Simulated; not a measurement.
# Sc3H2Co2, r2SCAN: a self-consistent calculation at fixed positions

Program: an electronic-structure code (development build), plane waves with its own PAW datasets. The cell is a stack of two films. It was generated, and needn't be a real material.

## Input

Lengths are in Å, energies in eV and positions fractional. Keys for the starting density, mixing and convergence are left out.

```yaml
crystal:
  lattice:
    - [3.3169, 0.044874, 0.044354]
    - [0.817601, -2.971462, 0.043613]
    - [0.131866, -0.102624, 9.38769]
  atoms:
    - { symbol: Sc, position: [0.564961, 0.75943, 0.148099] }
    - { symbol: H, position: [0.939902, 0.073393, 0.212982] }
    - { symbol: H, position: [0.228607, 0.417332, 0.068339] }
    - { symbol: Co, position: [0.579372, 0.586947, 0.405643] }
    - { symbol: Co, position: [0.639924, 0.505287, 0.713671] }
    - { symbol: Sc, position: [0.078329, 0.04151, 0.543324] }
    - { symbol: Sc, position: [0.078807, 0.059121, 0.858888] }
kpoints:
  mp_grid: { grid: [6, 6, 2], shift: [0.0, 0.5, 0.5] }
magnetization:
  spin_polarized: false
scf:
  occupations: { method: fermi_dirac }
  lower_state_search: "off"
hamiltonian:
  pseudopotentials: { kind: paw }
  xc: r2scan
basis:
  ecutwfc: 500
```

## Result

- Free energy: -16716.1499 eV per cell, -2388.0214 eV per atom (its zero depends on the PAW datasets)
- Energy extrapolated to zero smearing: -16716.0833 eV per cell
- Valence electrons: 69
- k-points at the start of the run: 36
- Spin: not polarised

Electrons near each atom are the smooth valence density's integral over a sphere (radii in Å: Sc 1.40, H 0.66, Co 1.39). The spheres may overlap, only waves up to 11 Å⁻¹ are summed, and the values aren't ionic charges.

| Atom | Electrons |
|---|---|
| Sc 1 | 9.72 |
| H 2 | 0.68 |
| H 3 | 0.69 |
| Co 4 | 16.70 |
| Co 5 | 16.91 |
| Sc 6 | 9.96 |
| Sc 7 | 9.80 |

Long-wave Fourier components of the smooth valence density, as its integral over the cell times exp(-iG·r), in electrons:

| h k l | d, Å | Re | Im |
|---|---|---|---|
| 0 0 1 | 9.383 | -13.6 | 7.98 |
| 0 0 2 | 4.692 | -4.95 | 2.02 |
| 1 0 0 | 3.209 | -13.4 | 12.3 |
| 0 0 3 | 3.128 | -6.06 | -17.3 |
| 1 0 1 | 3.056 | 4.90 | 2.93 |
| 1 0 -1 | 3.018 | 7.00 | -13.4 |
| 0 1 0 | 2.982 | -11.1 | 8.64 |
| 0 1 1 | 2.860 | 19.0 | -2.95 |
| 0 1 -1 | 2.824 | -0.51 | -1.18 |
| 1 0 2 | 2.675 | 8.87 | -8.59 |
| 1 0 -2 | 2.624 | 5.18 | -9.48 |
| 0 1 2 | 2.542 | 9.70 | -2.34 |
| 1 1 0 | 2.524 | 18.0 | -31.0 |
| 0 1 -2 | 2.491 | 8.37 | 1.66 |

This state isn't known to be the ground state.
